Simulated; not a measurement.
# Mo2S4, r2SCAN0: a self-consistent calculation at fixed positions

Program: an electronic-structure code (development build), plane waves with its own PAW datasets. The cell is a known structure type with other elements put in, at an estimated volume. It was generated, and needn't be a real material.

## Input

Lengths are in Å, energies in eV and positions fractional. Keys for the starting density, mixing and convergence are left out.

```yaml
crystal:
  lattice:
    - [1.604959, 2.779869, 0.0]
    - [-1.604959, 2.779869, 0.0]
    - [0.0, 0.0, 12.617601]
  atoms:
    - { symbol: Mo, position: [0.33333, 0.33334, 0.25] }
    - { symbol: Mo, position: [0.66667, 0.66666, 0.75] }
    - { symbol: S, position: [0.33333, 0.33334, 0.62] }
    - { symbol: S, position: [0.66667, 0.66666, 0.12] }
    - { symbol: S, position: [0.33333, 0.33334, 0.88] }
    - { symbol: S, position: [0.66667, 0.66666, 0.38] }
kpoints:
  mp_grid: { grid: [4, 4, 1], shift: [0, 0, 0] }
magnetization:
  spin_polarized: false
scf:
  occupations: { method: fermi_dirac, width: 0.0155 }
hamiltonian:
  pseudopotentials: { kind: paw }
  xc: r2scan0
basis:
  ecutwfc: 500
```

## Result

The hybrid ran on the mesh above. Its free energy and density were then corrected to a 6×6×2 mesh, by adding the change that an r2SCAN run showed between the two meshes.

- Free energy: -13560.3244 eV per cell, -2260.0541 eV per atom (its zero depends on the PAW datasets)
- Valence electrons: 52
- k-points at the start of the run: 4
- Spin: not polarised

Electrons near each atom are the smooth valence density's integral over a sphere (radii in Å: Mo 1.40, S 1.32). The spheres may overlap, only waves up to 11 Å⁻¹ are summed, and the values aren't ionic charges.

| Atom | Electrons |
|---|---|
| Mo 1 | 12.64 |
| Mo 2 | 12.64 |
| S 3 | 5.38 |
| S 4 | 5.38 |
| S 5 | 5.38 |
| S 6 | 5.38 |

Long-wave Fourier components of the smooth valence density, as its integral over the cell times exp(-iG·r), in electrons:

| h k l | d, Å | Re | Im |
|---|---|---|---|
| 0 0 2 | 6.309 | -22.6 | 0.00 |
| 0 0 4 | 3.154 | 4.92 | 0.00 |
| 0 1 0 | 2.780 | -11.5 | 0.00 |
| 1 0 0 | 2.780 | -11.5 | 0.00 |
| 1 1 0 | 2.780 | -11.5 | 0.00 |
| 0 1 1 | 2.715 | -6.69 | 0.00 |
| 0 1 -1 | 2.715 | 6.69 | 0.00 |
| 1 0 1 | 2.715 | -6.69 | 0.00 |
| 1 0 -1 | 2.715 | 6.69 | 0.00 |
| 1 1 1 | 2.715 | 6.69 | 0.00 |
| 1 1 -1 | 2.715 | -6.69 | 0.00 |
| 0 1 2 | 2.544 | 5.99 | 0.00 |
| 0 1 -2 | 2.544 | 5.99 | 0.00 |
| 1 0 2 | 2.544 | 5.99 | 0.00 |

This state isn't known to be the ground state.
